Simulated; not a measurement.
# Yb2Au2Ga6, r2SCAN: a self-consistent calculation at fixed positions

Program: an electronic-structure code (development build), plane waves with its own PAW datasets. The cell is a known structure type with other elements put in, then strained and with its atoms displaced. It was generated, and needn't be a real material.

## Input

Lengths are in Å, energies in eV and positions fractional. Keys for the starting density, mixing and convergence are left out.

```yaml
crystal:
  lattice:
    - [-0.068382, 4.112553, -0.105957]
    - [6.072585, -2.152302, -0.063868]
    - [3.212551, 0.149337, -7.84119]
  atoms:
    - { symbol: Yb, position: [0.005287, 0.011891, 0.48847] }
    - { symbol: Yb, position: [0.01766, 0.985749, 0.985612] }
    - { symbol: Au, position: [0.364518, 0.776938, 0.826465] }
    - { symbol: Au, position: [0.610223, 0.205842, 0.204857] }
    - { symbol: Ga, position: [0.762145, 0.505365, 0.871092] }
    - { symbol: Ga, position: [0.23503, 0.494443, 0.123838] }
    - { symbol: Ga, position: [0.219618, 0.479305, 0.6236] }
    - { symbol: Ga, position: [0.735526, 0.477927, 0.373626] }
    - { symbol: Ga, position: [0.403715, 0.789342, 0.305206] }
    - { symbol: Ga, position: [0.618628, 0.222091, 0.693659] }
kpoints:
  mp_grid: { grid: [5, 3, 3], shift: [0.5, 0.5, 0.0] }
magnetization:
  spin_polarized: false
scf:
  occupations: { method: fermi_dirac }
  lower_state_search: standard
hamiltonian:
  pseudopotentials: { kind: paw }
  xc: r2scan
basis:
  ecutwfc: 500
```

## Result

- Free energy: -76685.1843 eV per cell, -7668.5184 eV per atom (its zero depends on the PAW datasets)
- Energy extrapolated to zero smearing: -76685.0603 eV per cell
- Valence electrons: 164
- k-points at the start of the run: 23
- Spin: not polarised

Electrons near each atom are the smooth valence density's integral over a sphere (radii in Å: Yb 1.40, Au 1.40, Ga 1.40). The spheres may overlap, only waves up to 11 Å⁻¹ are summed, and the values aren't ionic charges.

| Atom | Electrons |
|---|---|
| Yb 1 | 22.00 |
| Yb 2 | 22.01 |
| Au 3 | 18.16 |
| Au 4 | 18.20 |
| Ga 5 | 12.17 |
| Ga 6 | 12.24 |
| Ga 7 | 12.13 |
| Ga 8 | 12.13 |
| Ga 9 | 12.36 |
| Ga 10 | 12.41 |

Long-wave Fourier components of the smooth valence density, as its integral over the cell times exp(-iG·r), in electrons:

| h k l | d, Å | Re | Im |
|---|---|---|---|
| 0 0 1 | 7.770 | 4.50 | -0.80 |
| 0 1 1 | 5.711 | -8.50 | 6.45 |
| 0 1 0 | 5.538 | 8.23 | -2.56 |
| 0 1 2 | 4.021 | -3.43 | 10.3 |
| 1 -1 0 | 3.915 | -4.93 | -3.04 |
| 0 0 2 | 3.885 | 0.69 | 9.97 |
| 0 1 -1 | 3.844 | 7.93 | 9.79 |
| 1 0 0 | 3.789 | 3.75 | -3.00 |
| 1 0 1 | 3.684 | 4.24 | 0.81 |
| 1 -1 -1 | 3.632 | -2.24 | -3.67 |
| 1 -1 1 | 3.375 | -4.15 | -2.80 |
| 1 0 -1 | 3.183 | -5.73 | -8.74 |
| 0 2 1 | 3.015 | -3.94 | 1.38 |
| 1 0 2 | 3.003 | 38.0 | -4.55 |

This state isn't known to be the ground state.
